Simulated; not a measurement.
# Ir6SiRb2, PBE: a self-consistent calculation at fixed positions

Program: an electronic-structure code (development build), plane waves with its own PAW datasets. The cell is a known structure type with other elements put in, at an estimated volume. It was generated, and needn't be a real material.

## Input

Lengths are in Å, energies in eV and positions fractional. Keys for the starting density, mixing and convergence are left out.

```yaml
crystal:
  lattice:
    - [0.0, 4.596262, 4.596262]
    - [4.596262, 0.0, 4.596262]
    - [4.596262, 4.596262, 0.0]
  atoms:
    - { symbol: Ir, position: [0.74535, 0.25465, 0.25465] }
    - { symbol: Ir, position: [0.25465, 0.74535, 0.25465] }
    - { symbol: Ir, position: [0.25465, 0.74535, 0.74535] }
    - { symbol: Ir, position: [0.74535, 0.25465, 0.74535] }
    - { symbol: Ir, position: [0.25465, 0.25465, 0.74535] }
    - { symbol: Ir, position: [0.74535, 0.74535, 0.25465] }
    - { symbol: Si, position: [0.5, 0.5, 0.5] }
    - { symbol: Rb, position: [0.25, 0.25, 0.25] }
    - { symbol: Rb, position: [0.75, 0.75, 0.75] }
kpoints:
  mp_grid: { grid: [4, 4, 4], shift: [0.0, 0.0, 0.0] }
magnetization:
  spin_polarized: false
scf:
  occupations: { method: gaussian, width: 0.0228 }
  lower_state_search: "off"
hamiltonian:
  pseudopotentials: { kind: paw }
  xc: pbe
basis:
  ecutwfc: 420
```

## Result

- Free energy: -78770.2401 eV per cell, -8752.2489 eV per atom (its zero depends on the PAW datasets)
- Energy extrapolated to zero smearing: -78770.2362 eV per cell
- Valence electrons: 124
- k-points at the start of the run: 8
- Spin: not polarised

Electrons near each atom are the smooth valence density's integral over a sphere (radii in Å: Ir 1.40, Si 1.40, Rb 1.40). The spheres may overlap, only waves up to 11 Å⁻¹ are summed, and the values aren't ionic charges.

| Atom | Electrons |
|---|---|
| Ir 1 | 15.66 |
| Ir 2 | 15.66 |
| Ir 3 | 15.66 |
| Ir 4 | 15.66 |
| Ir 5 | 15.66 |
| Ir 6 | 15.66 |
| Si 7 | 5.27 |
| Rb 8 | 7.61 |
| Rb 9 | 7.61 |

Long-wave Fourier components of the smooth valence density, as its integral over the cell times exp(-iG·r), in electrons:

| h k l | d, Å | Re | Im |
|---|---|---|---|
| 0 0 1 | 5.307 | -5.24 | 0.00 |
| 0 1 0 | 5.307 | -5.24 | 0.00 |
| 1 0 0 | 5.307 | -5.24 | 0.00 |
| 1 1 1 | 5.307 | -5.24 | 0.00 |
| 0 1 1 | 4.596 | 16.5 | 0.00 |
| 1 0 1 | 4.596 | 16.5 | 0.00 |
| 1 1 0 | 4.596 | 16.5 | 0.00 |
| 0 1 -1 | 3.250 | -10.7 | 0.00 |
| 1 0 -1 | 3.250 | -10.7 | 0.00 |
| 1 1 2 | 3.250 | -10.7 | 0.00 |
| 1 2 1 | 3.250 | -10.7 | 0.00 |
| 1 -1 0 | 3.250 | -10.7 | 0.00 |
| 2 1 1 | 3.250 | -10.7 | 0.00 |
| 0 1 2 | 2.772 | -0.27 | 0.00 |

This state isn't known to be the ground state.
